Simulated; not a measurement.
# Ca2O10CsTa3, a composed functional: a self-consistent calculation at fixed positions

Program: an electronic-structure code (development build), plane waves with its own PAW datasets. The cell is a known structure type with other elements put in, at an estimated volume. It was generated, and needn't be a real material.

## Input

Lengths are in Å, energies in eV and positions fractional. Keys for the starting density, mixing and convergence are left out.

```yaml
crystal:
  lattice:
    - [3.854378, 0.0, 0.0]
    - [0.0, 3.854378, 0.0]
    - [0.0, 0.0, 15.032604]
  atoms:
    - { symbol: Ca, position: [0.5, 0.5, 0.146] }
    - { symbol: Ca, position: [0.5, 0.5, 0.854] }
    - { symbol: O, position: [0.0, 0.0, 0.404] }
    - { symbol: O, position: [0.0, 0.0, 0.596] }
    - { symbol: O, position: [0.0, 0.5, 0.264] }
    - { symbol: O, position: [0.5, 0.0, 0.264] }
    - { symbol: O, position: [0.0, 0.5, 0.736] }
    - { symbol: O, position: [0.5, 0.0, 0.736] }
    - { symbol: O, position: [0.0, 0.5, 0.0] }
    - { symbol: O, position: [0.5, 0.0, 0.0] }
    - { symbol: O, position: [0.0, 0.0, 0.122] }
    - { symbol: O, position: [0.0, 0.0, 0.878] }
    - { symbol: Cs, position: [0.5, 0.5, 0.5] }
    - { symbol: Ta, position: [0.0, 0.0, 0.0] }
    - { symbol: Ta, position: [0.0, 0.0, 0.2835] }
    - { symbol: Ta, position: [0.0, 0.0, 0.7165] }
kpoints:
  mp_grid: { grid: [5, 5, 2], shift: [0.0, 0.0, 0.5] }
magnetization:
  spin_polarized: false
scf:
  occupations: { method: fermi_dirac, width: 0.0418 }
  lower_state_search: "off"
hamiltonian:
  pseudopotentials: { kind: paw }
  xc:
    exchange: { pbe: { weight: 1.0, kappa: 0.949, mu: 0.2381 } }
    correlation: pbe
basis:
  ecutwfc: 420
```

## Result

- Free energy: -44940.3579 eV per cell, -2808.7724 eV per atom (its zero depends on the PAW datasets)
- Energy extrapolated to zero smearing: -44940.3579 eV per cell
- Valence electrons: 128
- k-points at the start of the run: 6
- Spin: not polarised

Electrons near each atom are the smooth valence density's integral over a sphere (radii in Å: Ca 1.40, O 0.95, Cs 1.40, Ta 1.40). The spheres may overlap, only waves up to 11 Å⁻¹ are summed, and the values aren't ionic charges.

| Atom | Electrons |
|---|---|
| Ca 1 | 8.35 |
| Ca 2 | 8.35 |
| O 3 | 5.71 |
| O 4 | 5.71 |
| O 5 | 5.85 |
| O 6 | 5.85 |
| O 7 | 5.85 |
| O 8 | 5.85 |
| O 9 | 5.88 |
| O 10 | 5.88 |
| O 11 | 5.82 |
| O 12 | 5.82 |
| Cs 13 | 6.72 |
| Ta 14 | 12.85 |
| Ta 15 | 12.24 |
| Ta 16 | 12.24 |

Long-wave Fourier components of the smooth valence density, as its integral over the cell times exp(-iG·r), in electrons:

| h k l | d, Å | Re | Im |
|---|---|---|---|
| 0 0 1 | 15.033 | 19.0 | 0.00 |
| 0 0 2 | 7.516 | -13.1 | 0.00 |
| 0 0 3 | 5.011 | 13.0 | 0.00 |
| 0 1 0 | 3.854 | 27.3 | 0.00 |
| 1 0 0 | 3.854 | 27.3 | 0.00 |
| 0 0 4 | 3.758 | 23.1 | 0.00 |
| 0 1 1 | 3.734 | -0.02 | 0.00 |
| 0 1 -1 | 3.734 | -0.02 | 0.00 |
| 1 0 1 | 3.734 | -0.02 | 0.00 |
| 1 0 -1 | 3.734 | -0.02 | 0.00 |
| 0 1 2 | 3.430 | -2.76 | 0.00 |
| 0 1 -2 | 3.430 | -2.76 | 0.00 |
| 1 0 2 | 3.430 | -2.76 | 0.00 |
| 1 0 -2 | 3.430 | -2.76 | 0.00 |

This state isn't known to be the ground state.
